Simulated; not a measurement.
# Ir2LiO6Ni2, r2SCAN: a self-consistent calculation at fixed positions

Program: an electronic-structure code (development build), plane waves with its own PAW datasets. The cell is a crystal's, with a point defect. It was generated, and needn't be a real material.

## Input

Lengths are in Å, energies in eV and positions fractional. Keys for the starting density, mixing and convergence are left out.

```yaml
crystal:
  lattice:
    - [2.495263, 4.170492, 0.02266]
    - [2.496361, -4.171126, 0.103802]
    - [1.549636, 0.055199, -5.869027]
  atoms:
    - { symbol: Ir, position: [0.336341, 0.672491, 0.015506] }
    - { symbol: Ir, position: [0.653006, 0.336614, 0.985098] }
    - { symbol: Li, position: [0.017267, 0.980449, 0.971112] }
    - { symbol: O, position: [0.350151, 0.416956, 0.855164] }
    - { symbol: O, position: [0.573902, 0.578327, 0.19816] }
    - { symbol: O, position: [0.753955, 0.085035, 0.836912] }
    - { symbol: O, position: [0.923278, 0.275201, 0.155534] }
    - { symbol: O, position: [0.274761, 0.949117, 0.164905] }
    - { symbol: O, position: [0.011295, 0.715674, 0.870613] }
    - { symbol: Ni, position: [0.777604, 0.149426, 0.469874] }
    - { symbol: Ni, position: [0.4824, 0.451433, 0.487734] }
kpoints:
  mp_grid: { grid: [4, 4, 3], shift: [0.0, 0.5, 0.0] }
magnetization:
  spin_polarized: false
scf:
  occupations: { method: fermi_dirac }
  lower_state_search: "off"
hamiltonian:
  pseudopotentials: { kind: paw }
  xc: r2scan
basis:
  ecutwfc: 500
```

## Result

- Free energy: -39191.1345 eV per cell, -3562.8304 eV per atom (its zero depends on the PAW datasets)
- Energy extrapolated to zero smearing: -39190.9792 eV per cell
- Valence electrons: 109
- k-points at the start of the run: 24
- Spin: not polarised

Electrons near each atom are the smooth valence density's integral over a sphere (radii in Å: Ir 1.40, Li 1.40, O 0.95, Ni 1.38). The spheres may overlap, only waves up to 11 Å⁻¹ are summed, and the values aren't ionic charges.

| Atom | Electrons |
|---|---|
| Ir 1 | 17.73 |
| Ir 2 | 17.63 |
| Li 3 | 6.25 |
| O 4 | 6.08 |
| O 5 | 5.95 |
| O 6 | 5.84 |
| O 7 | 5.86 |
| O 8 | 5.86 |
| O 9 | 5.95 |
| Ni 10 | 17.40 |
| Ni 11 | 17.75 |

Long-wave Fourier components of the smooth valence density, as its integral over the cell times exp(-iG·r), in electrons:

| h k l | d, Å | Re | Im |
|---|---|---|---|
| 0 0 1 | 5.906 | 16.4 | -5.47 |
| 0 1 0 | 4.207 | -17.1 | -17.5 |
| 1 0 0 | 4.189 | -22.3 | 12.9 |
| 1 -1 0 | 4.170 | -4.42 | 8.01 |
| 1 0 1 | 3.813 | 3.70 | -10.4 |
| 0 1 1 | 3.783 | -5.09 | 16.1 |
| 1 -1 1 | 3.438 | -11.4 | -6.76 |
| 1 -1 -1 | 3.376 | -14.3 | -9.62 |
| 0 1 -1 | 3.155 | -2.69 | 15.1 |
| 1 0 -1 | 3.123 | 4.59 | -16.4 |
| 0 0 2 | 2.953 | 35.8 | 9.73 |
| 1 0 2 | 2.692 | -24.1 | 9.29 |
| 0 1 2 | 2.667 | -5.65 | -12.8 |
| 1 1 1 | 2.455 | -18.3 | -13.0 |

This state isn't known to be the ground state.
